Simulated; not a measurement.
# Sn2Zr2F12, r2SCAN: a self-consistent calculation at fixed positions

Program: an electronic-structure code (development build), plane waves with its own PAW datasets. The cell is strained, with displaced atoms. It was generated, and needn't be a real material.

## Input

Lengths are in Å, energies in eV and positions fractional. Keys for the starting density, mixing and convergence are left out.

```yaml
crystal:
  lattice:
    - [6.550826, 0.045578, 0.095185]
    - [0.036192, 5.295366, -0.02792]
    - [-2.752576, -0.053698, 6.106869]
  atoms:
    - { symbol: Sn, position: [0.747424, 0.060996, 0.238701] }
    - { symbol: Sn, position: [0.256454, 0.957148, 0.749657] }
    - { symbol: Zr, position: [0.761389, 0.496044, 0.75293] }
    - { symbol: Zr, position: [0.238721, 0.490245, 0.249724] }
    - { symbol: F, position: [0.671138, 0.210822, 0.925816] }
    - { symbol: F, position: [0.830878, 0.225303, 0.582109] }
    - { symbol: F, position: [0.337849, 0.787155, 0.088651] }
    - { symbol: F, position: [0.179753, 0.794858, 0.406598] }
    - { symbol: F, position: [0.90182, 0.673575, 0.024943] }
    - { symbol: F, position: [0.577939, 0.686958, 0.451262] }
    - { symbol: F, position: [0.071027, 0.319449, 0.968131] }
    - { symbol: F, position: [0.397907, 0.297418, 0.51038] }
    - { symbol: F, position: [0.510624, 0.687109, 0.799341] }
    - { symbol: F, position: [0.988634, 0.685449, 0.697314] }
    - { symbol: F, position: [0.474899, 0.331433, 0.196551] }
    - { symbol: F, position: [0.021441, 0.319263, 0.309705] }
kpoints:
  mp_grid: { grid: [3, 4, 3], shift: [0.5, 0.0, 0.0] }
magnetization:
  spin_polarized: false
scf:
  occupations: { method: fermi_dirac, width: 0.0383 }
  lower_state_search: "off"
hamiltonian:
  pseudopotentials: { kind: paw }
  xc: r2scan
total_charge: 1
basis:
  ecutwfc: 500
```

## Result

- Free energy: -30208.3420 eV per cell, -1888.0214 eV per atom (its zero depends on the PAW datasets)
- Energy extrapolated to zero smearing: -30208.3235 eV per cell
- Valence electrons: 135
- k-points at the start of the run: 19
- Spin: not polarised

Electrons near each atom are the smooth valence density's integral over a sphere (radii in Å: Sn 1.40, Zr 1.40, F 0.96). The spheres may overlap, only waves up to 11 Å⁻¹ are summed, and the values aren't ionic charges.

| Atom | Electrons |
|---|---|
| Sn 1 | 11.87 |
| Sn 2 | 11.85 |
| Zr 3 | 10.45 |
| Zr 4 | 10.84 |
| F 5 | 6.75 |
| F 6 | 6.77 |
| F 7 | 6.71 |
| F 8 | 6.75 |
| F 9 | 6.82 |
| F 10 | 6.74 |
| F 11 | 6.82 |
| F 12 | 6.79 |
| F 13 | 6.78 |
| F 14 | 6.79 |
| F 15 | 6.82 |
| F 16 | 6.84 |

Long-wave Fourier components of the smooth valence density, as its integral over the cell times exp(-iG·r), in electrons:

| h k l | d, Å | Re | Im |
|---|---|---|---|
| 0 0 1 | 6.146 | 0.94 | -2.08 |
| 1 0 0 | 6.011 | 0.28 | -0.99 |
| 1 0 -1 | 5.536 | 10.1 | 1.23 |
| 0 1 0 | 5.295 | -12.1 | -1.94 |
| 0 1 -1 | 4.034 | 10.7 | -0.67 |
| 0 1 1 | 3.990 | -11.6 | 1.47 |
| 1 1 0 | 3.989 | 9.99 | -3.03 |
| 1 -1 0 | 3.957 | -15.2 | 0.96 |
| 1 1 -1 | 3.860 | -36.0 | 1.99 |
| 1 -1 -1 | 3.793 | -37.5 | 2.29 |
| 1 0 1 | 3.635 | -4.07 | 4.66 |
| 1 0 -2 | 3.324 | -1.66 | 2.65 |
| 2 0 -1 | 3.259 | 2.94 | -0.35 |
| 0 0 2 | 3.073 | -14.0 | 1.96 |

This state isn't known to be the ground state.
